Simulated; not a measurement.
# Cs3OGe, PBE: a self-consistent calculation at fixed positions

Program: an electronic-structure code (development build), plane waves with its own PAW datasets. The cell is a known structure type with other elements put in, at an estimated volume. It was generated, and needn't be a real material.

## Input

Lengths are in Å, energies in eV and positions fractional. Keys for the starting density, mixing and convergence are left out.

```yaml
crystal:
  lattice:
    - [5.337671, 0.0, 0.0]
    - [0.0, 5.337671, 0.0]
    - [0.0, 0.0, 5.337671]
  atoms:
    - { symbol: Cs, position: [0.5, 0.0, 0.5] }
    - { symbol: Cs, position: [0.0, 0.5, 0.5] }
    - { symbol: Cs, position: [0.5, 0.5, 0.0] }
    - { symbol: O, position: [0.5, 0.5, 0.5] }
    - { symbol: Ge, position: [0.0, 0.0, 0.0] }
kpoints:
  mp_grid: { grid: [4, 4, 4], shift: [0.0, 0.0, 0.0] }
magnetization:
  spin_polarized: false
scf:
  occupations: { method: fermi_dirac }
  lower_state_search: "off"
hamiltonian:
  pseudopotentials: { kind: paw }
  xc: pbe
basis:
  ecutwfc: 420
```

## Result

- Free energy: -21872.5320 eV per cell, -4374.5064 eV per atom (its zero depends on the PAW datasets)
- Energy extrapolated to zero smearing: -21872.4058 eV per cell
- Valence electrons: 47
- k-points at the start of the run: 10
- Spin: not polarised

Electrons near each atom are the smooth valence density's integral over a sphere (radii in Å: Cs 1.40, O 0.95, Ge 1.40). The spheres may overlap, only waves up to 11 Å⁻¹ are summed, and the values aren't ionic charges.

| Atom | Electrons |
|---|---|
| Cs 1 | 6.77 |
| Cs 2 | 6.77 |
| Cs 3 | 6.77 |
| O 4 | 5.59 |
| Ge 5 | 12.57 |

Long-wave Fourier components of the smooth valence density, as its integral over the cell times exp(-iG·r), in electrons:

| h k l | d, Å | Re | Im |
|---|---|---|---|
| 0 0 1 | 5.338 | 0.37 | 0.00 |
| 0 1 0 | 5.338 | 0.37 | 0.00 |
| 1 0 0 | 5.338 | 0.37 | 0.00 |
| 0 1 1 | 3.774 | 11.7 | 0.00 |
| 0 1 -1 | 3.774 | 11.7 | 0.00 |
| 1 0 1 | 3.774 | 11.7 | 0.00 |
| 1 0 -1 | 3.774 | 11.7 | 0.00 |
| 1 1 0 | 3.774 | 11.7 | 0.00 |
| 1 -1 0 | 3.774 | 11.7 | 0.00 |
| 1 1 1 | 3.082 | 14.5 | 0.00 |
| 1 1 -1 | 3.082 | 14.5 | 0.00 |
| 1 -1 1 | 3.082 | 14.5 | 0.00 |
| 1 -1 -1 | 3.082 | 14.5 | 0.00 |
| 0 0 2 | 2.669 | 19.9 | 0.00 |

This state isn't known to be the ground state.
